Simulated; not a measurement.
# Hg2Ce2Sn, r2SCAN with spin-orbit coupling: a self-consistent calculation at fixed positions

Program: an electronic-structure code (development build), plane waves with its own PAW datasets. The cell is a crystal's, with a point defect. It was generated, and needn't be a real material.

## Input

Lengths are in Å, energies in eV and positions fractional. Keys for the starting density, mixing and convergence are left out.

```yaml
crystal:
  lattice:
    - [2.374771, 4.097816, -0.000867]
    - [-2.337479, 4.076285, -0.015873]
    - [0.025752, -0.016586, 8.085692]
  atoms:
    - { symbol: Hg, position: [0.311672, 0.400585, 0.263186] }
    - { symbol: Hg, position: [0.696804, 0.659082, 0.773074] }
    - { symbol: Ce, position: [0.884975, 0.040441, 0.022017], spin: 1, spin_axis: [0.00318, -0.00205, 0.99999] }
    - { symbol: Ce, position: [0.02505, 0.959068, 0.494798], spin: 1, spin_axis: [0.00318, -0.00205, 0.99999] }
    - { symbol: Sn, position: [0.647997, 0.69406, 0.210217] }
kpoints:
  mp_grid: { grid: [5, 5, 3], shift: [0.5, 0.5, 0.5] }
magnetization:
  noncollinear: true
  spin_orbit: true
scf:
  occupations: { method: fermi_dirac }
hamiltonian:
  pseudopotentials: { kind: paw_fr }
  xc: r2scan
basis:
  ecutwfc: 500
```

## Result

- Free energy: -46785.4181 eV per cell, -9357.0836 eV per atom (its zero depends on the PAW datasets)
- Energy extrapolated to zero smearing: -46785.3175 eV per cell
- Valence electrons: 78
- k-points at the start of the run: 75
- Spin: spinor wavefunctions
- Total spin moment of the cell: about (0.0, 0.0, 3.2) μB

Electrons near each atom are the smooth valence density's integral over a sphere (radii in Å: Hg 1.40, Ce 1.40, Sn 1.40). The spheres may overlap, only waves up to 11 Å⁻¹ are summed, and the values aren't ionic charges. The spin moments are the program's own, under a smooth weight round each atom that overlaps its neighbours', so an atom can show some of a neighbour's spin and they needn't add up to the total.

| Atom | Electrons | Spin moment (x, y, z), μB |
|---|---|---|
| Hg 1 | 18.89 | 0.00, 0.00, 0.04 |
| Hg 2 | 18.61 | 0.00, 0.00, 0.03 |
| Ce 3 | 9.38 | 0.00, 0.00, 1.03 |
| Ce 4 | 9.26 | 0.00, 0.00, 1.11 |
| Sn 5 | 12.53 | 0.00, 0.00, 0.02 |

Long-wave Fourier components of the smooth valence density, as its integral over the cell times exp(-iG·r), in electrons:

| h k l | d, Å | Re | Im |
|---|---|---|---|
| 0 0 1 | 8.085 | 4.25 | -14.3 |
| 1 0 0 | 4.098 | -5.08 | 12.0 |
| 1 1 0 | 4.087 | -5.88 | -1.81 |
| 0 1 0 | 4.066 | -11.1 | 13.5 |
| 0 0 2 | 4.043 | -25.3 | 0.62 |
| 1 0 1 | 3.661 | -21.9 | 15.3 |
| 1 1 -1 | 3.654 | -20.8 | -1.28 |
| 1 0 -1 | 3.651 | 15.7 | 4.57 |
| 0 1 -1 | 3.644 | 10.8 | -4.37 |
| 1 1 1 | 3.641 | 14.8 | -4.10 |
| 0 1 1 | 3.622 | -12.7 | 7.66 |
| 1 0 2 | 2.883 | 22.2 | -3.56 |
| 1 1 -2 | 2.880 | 23.4 | 6.78 |
| 0 1 -2 | 2.878 | 24.8 | -6.10 |

This state isn't known to be the ground state. An open f shell has many self-consistent states, and a run often ends in a higher one.
